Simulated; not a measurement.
# GaSn7O16, r2SCAN +U: a self-consistent calculation at fixed positions

Program: an electronic-structure code (development build), plane waves with its own PAW datasets. The cell is a crystal's, with a point defect. It was generated, and needn't be a real material.

## Input

Lengths are in Å, energies in eV and positions fractional. Keys for the starting density, mixing and convergence are left out.

```yaml
crystal:
  lattice:
    - [4.71118109, 4.71118109, 0.0]
    - [-4.71118109, 4.71118109, 0.0]
    - [0.0, 0.0, 6.21875903]
  atoms:
    - { symbol: Ga, position: [0.0, 0.989556056, 0.986678643] }
    - { symbol: Sn, position: [0.0, 0.989002953, 0.512800243] }
    - { symbol: Sn, position: [0.5, 0.5, 0.0] }
    - { symbol: Sn, position: [0.5, 0.5, 0.5] }
    - { symbol: Sn, position: [0.5, 0.0, 0.25] }
    - { symbol: Sn, position: [0.5, 0.0, 0.75] }
    - { symbol: Sn, position: [0.0, 0.516227554, 0.249371298] }
    - { symbol: Sn, position: [0.0, 0.5, 0.75] }
    - { symbol: O, position: [0.317933445, 0.0, 0.0] }
    - { symbol: O, position: [0.304, 0.0, 0.5] }
    - { symbol: O, position: [0.804, 0.5, 0.0] }
    - { symbol: O, position: [0.804, 0.5, 0.5] }
    - { symbol: O, position: [0.682066555, 0.0, 0.0] }
    - { symbol: O, position: [0.696, 0.0, 0.5] }
    - { symbol: O, position: [0.196, 0.5, 0.0] }
    - { symbol: O, position: [0.196, 0.5, 0.5] }
    - { symbol: O, position: [0.5, 0.696, 0.25] }
    - { symbol: O, position: [0.5, 0.696, 0.75] }
    - { symbol: O, position: [0.0, 0.204961613, 0.261430629], spin: 1.0 }
    - { symbol: O, position: [0.0, 0.204961613, 0.738569371] }
    - { symbol: O, position: [0.5, 0.304, 0.25] }
    - { symbol: O, position: [0.5, 0.304, 0.75] }
    - { symbol: O, position: [0.0, 0.795038387, 0.261430629] }
    - { symbol: O, position: [0.0, 0.795038387, 0.738569371] }
kpoints:
  mp_grid: { grid: [3, 3, 3], shift: [0.5, 0.5, 0.0] }
magnetization:
  spin_polarized: true
scf:
  occupations: { method: fermi_dirac }
hamiltonian:
  pseudopotentials: { kind: paw }
  xc: r2scan
  hubbard:
    projectors: all-electron-ortho-atomic
    sites: [{ species: O, l: p, u_eff: 8.53 }]
basis:
  ecutwfc: 500
```

## Result

- Free energy: -55113.3101 eV per cell, -2296.3879 eV per atom (its zero depends on the PAW datasets)
- Energy extrapolated to zero smearing: -55113.3101 eV per cell
- Valence electrons: 207
- k-points at the start of the run: 10
- Spin: collinear

Electrons near each atom are the smooth valence density's integral over a sphere (radii in Å: Ga 1.40, Sn 1.40, O 0.95). The spheres may overlap, only waves up to 11 Å⁻¹ are summed, and the values aren't ionic charges. The spin moments are the program's own, from other spheres that don't overlap.

| Atom | Electrons | Spin moment, μB |
|---|---|---|
| Ga 1 | 11.89 | 0.00 |
| Sn 2 | 12.82 | 0.00 |
| Sn 3 | 12.72 | 0.00 |
| Sn 4 | 12.73 | 0.00 |
| Sn 5 | 12.87 | 0.00 |
| Sn 6 | 12.86 | 0.00 |
| Sn 7 | 12.92 | 0.00 |
| Sn 8 | 12.86 | 0.00 |
| O 9 | 5.94 | 0.00 |
| O 10 | 5.96 | 0.01 |
| O 11 | 5.96 | 0.00 |
| O 12 | 5.96 | 0.00 |
| O 13 | 5.94 | 0.00 |
| O 14 | 5.96 | 0.01 |
| O 15 | 5.96 | 0.00 |
| O 16 | 5.96 | 0.00 |
| O 17 | 5.96 | 0.00 |
| O 18 | 5.96 | 0.00 |
| O 19 | 5.56 | 0.85 |
| O 20 | 5.93 | 0.00 |
| O 21 | 5.97 | 0.00 |
| O 22 | 5.96 | 0.00 |
| O 23 | 5.97 | 0.00 |
| O 24 | 5.99 | 0.00 |

Long-wave Fourier components of the smooth valence density, as its integral over the cell times exp(-iG·r), in electrons:

| h k l | d, Å | Re | Im |
|---|---|---|---|
| 0 1 0 | 6.663 | -1.65 | 3.00 |
| 1 0 0 | 6.663 | -1.55 | 0.00 |
| 0 0 1 | 6.219 | -1.84 | 2.18 |
| 1 1 0 | 4.711 | -2.10 | 2.73 |
| 1 -1 0 | 4.711 | -2.10 | -2.73 |
| 0 1 1 | 4.546 | 1.05 | 1.71 |
| 0 1 -1 | 4.546 | -1.57 | -1.79 |
| 1 0 1 | 4.546 | -2.29 | 2.01 |
| 1 0 -1 | 4.546 | -2.29 | -2.01 |
| 1 1 1 | 3.755 | 0.32 | 1.60 |
| 1 1 -1 | 3.755 | -1.99 | -1.63 |
| 1 -1 1 | 3.755 | -1.99 | 1.63 |
| 1 -1 -1 | 3.755 | 0.32 | -1.60 |
| 0 2 0 | 3.331 | 76.7 | 0.88 |

This state isn't known to be the ground state.
